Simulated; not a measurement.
# BaCl2, r2SCAN: a self-consistent calculation at fixed positions

Program: an electronic-structure code (development build), plane waves with its own PAW datasets. The cell is a known structure type with other elements put in, at an estimated volume. It was generated, and needn't be a real material.

## Input

Lengths are in Å, energies in eV and positions fractional. Keys for the starting density, mixing and convergence are left out.

```yaml
crystal:
  lattice:
    - [0.0, 3.564031, 3.564031]
    - [3.564031, 0.0, 3.564031]
    - [3.564031, 3.564031, 0.0]
  atoms:
    - { symbol: Ba, position: [0.0, 0.0, 0.0] }
    - { symbol: Cl, position: [0.25, 0.25, 0.25] }
    - { symbol: Cl, position: [0.75, 0.75, 0.75] }
kpoints:
  mp_grid: { grid: [5, 5, 5], shift: [0.0, 0.0, 0.0] }
magnetization:
  spin_polarized: false
scf:
  occupations: { method: fermi_dirac }
  lower_state_search: "off"
hamiltonian:
  pseudopotentials: { kind: paw }
  xc: r2scan
basis:
  ecutwfc: 500
```

## Result

- Free energy: -8140.2654 eV per cell, -2713.4218 eV per atom (its zero depends on the PAW datasets)
- Energy extrapolated to zero smearing: -8140.2654 eV per cell
- Valence electrons: 24
- k-points at the start of the run: 10
- Spin: not polarised

Electrons near each atom are the smooth valence density's integral over a sphere (radii in Å: Ba 1.40, Cl 1.28). The spheres may overlap, only waves up to 11 Å⁻¹ are summed, and the values aren't ionic charges.

| Atom | Electrons |
|---|---|
| Ba 1 | 7.34 |
| Cl 2 | 6.29 |
| Cl 3 | 6.29 |

Long-wave Fourier components of the smooth valence density, as its integral over the cell times exp(-iG·r), in electrons:

| h k l | d, Å | Re | Im |
|---|---|---|---|
| 0 1 0 | 4.115 | 5.34 | 0.00 |
| 1 0 0 | 4.115 | 5.34 | 0.00 |
| 1 1 1 | 4.115 | 5.34 | 0.00 |
| 0 0 1 | 4.115 | 5.34 | 0.00 |
| 0 1 1 | 3.564 | -4.31 | 0.00 |
| 1 0 1 | 3.564 | -4.31 | 0.00 |
| 1 1 0 | 3.564 | -4.31 | 0.00 |
| 1 -1 0 | 2.520 | 7.59 | 0.00 |
| 0 1 -1 | 2.520 | 7.59 | 0.00 |
| 1 0 -1 | 2.520 | 7.59 | 0.00 |
| 1 1 2 | 2.520 | 7.59 | 0.00 |
| 1 2 1 | 2.520 | 7.59 | 0.00 |
| 2 1 1 | 2.520 | 7.59 | 0.00 |
| 0 2 1 | 2.149 | 1.37 | 0.00 |

This state isn't known to be the ground state.
